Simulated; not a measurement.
# Ti2S2, PBE: a self-consistent calculation at fixed positions

Program: an electronic-structure code (development build), plane waves with its own PAW datasets. The cell is a known structure type with other elements put in, at an estimated volume. It was generated, and needn't be a real material.

## Input

Lengths are in Å, energies in eV and positions fractional. Keys for the starting density, mixing and convergence are left out.

```yaml
crystal:
  lattice:
    - [5.25061725, 2.62530863, 2.62530863]
    - [2.62530863, 5.25061725, 2.62530863]
    - [2.62530863, 2.62530863, 5.25061725]
  symmetry: { detect: false, time_reversal: true }
  atoms:
    - { symbol: Ti, position: [0.0, 0.0, 0.0], spin: 2.0 }
    - { symbol: Ti, position: [0.5, 0.5, 0.5], spin: 2.0 }
    - { symbol: S, position: [0.25, 0.25, 0.25] }
    - { symbol: S, position: [0.75, 0.75, 0.75] }
kpoints:
  mp_grid: { grid: [6, 6, 6], shift: [0.5, 0.5, 0.5] }
magnetization:
  spin_polarized: true
scf:
  occupations: { method: fermi_dirac, width: 0.0475 }
hamiltonian:
  pseudopotentials: { kind: paw }
  xc: pbe
basis:
  ecutwfc: 420
```

## Result

- Free energy: -6807.8105 eV per cell, -1701.9526 eV per atom (its zero depends on the PAW datasets)
- Energy extrapolated to zero smearing: -6807.7889 eV per cell
- Valence electrons: 36
- k-points at the start of the run: 108
- Spin: collinear
- Total spin moment of the cell: about 0.0 μB

Electrons near each atom are the smooth valence density's integral over a sphere (radii in Å: Ti 1.40, S 1.32). The spheres may overlap, only waves up to 11 Å⁻¹ are summed, and the values aren't ionic charges. The spin moments are the program's own, from other spheres that don't overlap.

| Atom | Electrons | Spin moment, μB |
|---|---|---|
| Ti 1 | 10.71 | 1.02 |
| Ti 2 | 10.71 | -1.02 |
| S 3 | 5.46 | 0.00 |
| S 4 | 5.46 | 0.00 |

Long-wave Fourier components of the smooth valence density, as the integral over the cell of the density times exp(-iG·r), in electrons:

| h k l | d, Å | Re | Im |
|---|---|---|---|
| 2 2 2 | 3.031 | 9.33 | 0.00 |
| 0 1 1 | 3.031 | 9.31 | 0.00 |
| 1 0 1 | 3.031 | 9.31 | 0.00 |
| 1 1 0 | 3.031 | 9.31 | 0.00 |
| 1 2 1 | 2.625 | 17.0 | 0.00 |
| 1 1 2 | 2.625 | 17.0 | 0.00 |
| 2 1 1 | 2.625 | 17.0 | 0.00 |
| 2 3 3 | 1.856 | 9.89 | 0.00 |
| 3 3 2 | 1.856 | 9.89 | 0.00 |
| 3 2 3 | 1.856 | 9.89 | 0.00 |
| 1 -1 0 | 1.856 | 9.87 | 0.00 |
| 0 1 -1 | 1.856 | 9.87 | 0.00 |
| 1 0 -1 | 1.856 | 9.87 | 0.00 |
| 3 4 3 | 1.583 | 6.67 | 0.00 |

This state isn't known to be the ground state.
